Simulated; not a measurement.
# Cd2Cr2O8, a composed functional: a self-consistent calculation at fixed positions

Program: an electronic-structure code (development build), plane waves with its own PAW datasets. The cell is strained, with displaced atoms. It was generated, and needn't be a real material.

## Input

Lengths are in Å, energies in eV and positions fractional. Keys for the starting density, mixing and convergence are left out.

```yaml
crystal:
  lattice:
    - [2.737246, 4.35199, -0.071099]
    - [2.806251, -4.396908, -0.044058]
    - [0.140468, 0.021471, -6.746369]
  atoms:
    - { symbol: Cd, position: [0.999386, 0.993996, 0.0086] }
    - { symbol: Cd, position: [0.012708, 0.007911, 0.495313] }
    - { symbol: Cr, position: [0.352717, 0.631879, 0.755407] }
    - { symbol: Cr, position: [0.63562, 0.349498, 0.256645] }
    - { symbol: O, position: [0.23775, 0.758516, 0.965148] }
    - { symbol: O, position: [0.766396, 0.240903, 0.475089] }
    - { symbol: O, position: [0.760325, 0.239733, 0.024777] }
    - { symbol: O, position: [0.25217, 0.746875, 0.536222] }
    - { symbol: O, position: [0.25841, 0.300917, 0.751889] }
    - { symbol: O, position: [0.746706, 0.725332, 0.235053] }
    - { symbol: O, position: [0.286506, 0.240758, 0.235939] }
    - { symbol: O, position: [0.724884, 0.755288, 0.744919] }
kpoints:
  mp_grid: { grid: [4, 4, 3], shift: [0.5, 0.0, 0.5] }
magnetization:
  spin_polarized: false
scf:
  occupations: { method: fermi_dirac, width: 0.0834 }
  lower_state_search: "off"
hamiltonian:
  pseudopotentials: { kind: paw }
  xc: { exchange: rpbe, correlation: lda }
basis:
  ecutwfc: 420
```

## Result

- Free energy: -28064.0143 eV per cell, -2338.6679 eV per atom (its zero depends on the PAW datasets)
- Energy extrapolated to zero smearing: -28064.0140 eV per cell
- Valence electrons: 116
- k-points at the start of the run: 24
- Spin: not polarised

Electrons near each atom are the smooth valence density's integral over a sphere (radii in Å: Cd 1.40, Cr 1.40, O 0.95). The spheres may overlap, only waves up to 11 Å⁻¹ are summed, and the values aren't ionic charges.

| Atom | Electrons |
|---|---|
| Cd 1 | 18.96 |
| Cd 2 | 18.79 |
| Cr 3 | 15.95 |
| Cr 4 | 15.09 |
| O 5 | 5.64 |
| O 6 | 5.59 |
| O 7 | 5.55 |
| O 8 | 5.61 |
| O 9 | 5.82 |
| O 10 | 5.67 |
| O 11 | 5.77 |
| O 12 | 5.69 |

Long-wave Fourier components of the smooth valence density, as the integral over the cell of the density times exp(-iG·r), in electrons:

| h k l | d, Å | Re | Im |
|---|---|---|---|
| 0 0 1 | 6.742 | 0.84 | -0.67 |
| 0 1 0 | 4.715 | 17.5 | -0.69 |
| 1 0 0 | 4.646 | 17.4 | -1.64 |
| 1 -1 0 | 4.374 | 27.2 | 0.28 |
| 0 1 1 | 3.923 | -20.1 | -1.47 |
| 1 0 1 | 3.897 | 20.5 | -0.07 |
| 0 1 -1 | 3.807 | 20.5 | 4.95 |
| 1 0 -1 | 3.759 | -19.7 | 1.08 |
| 1 -1 1 | 3.681 | -23.2 | -1.94 |
| 1 -1 -1 | 3.658 | 24.7 | 1.00 |
| 0 0 2 | 3.371 | 7.87 | -1.24 |
| 0 1 2 | 2.784 | 39.5 | -1.35 |
| 1 0 2 | 2.780 | 39.7 | -1.25 |
| 1 1 0 | 2.770 | 43.0 | 1.46 |

This state isn't known to be the ground state. Spin polarisation was switched off, and a magnetic state may lie much lower.
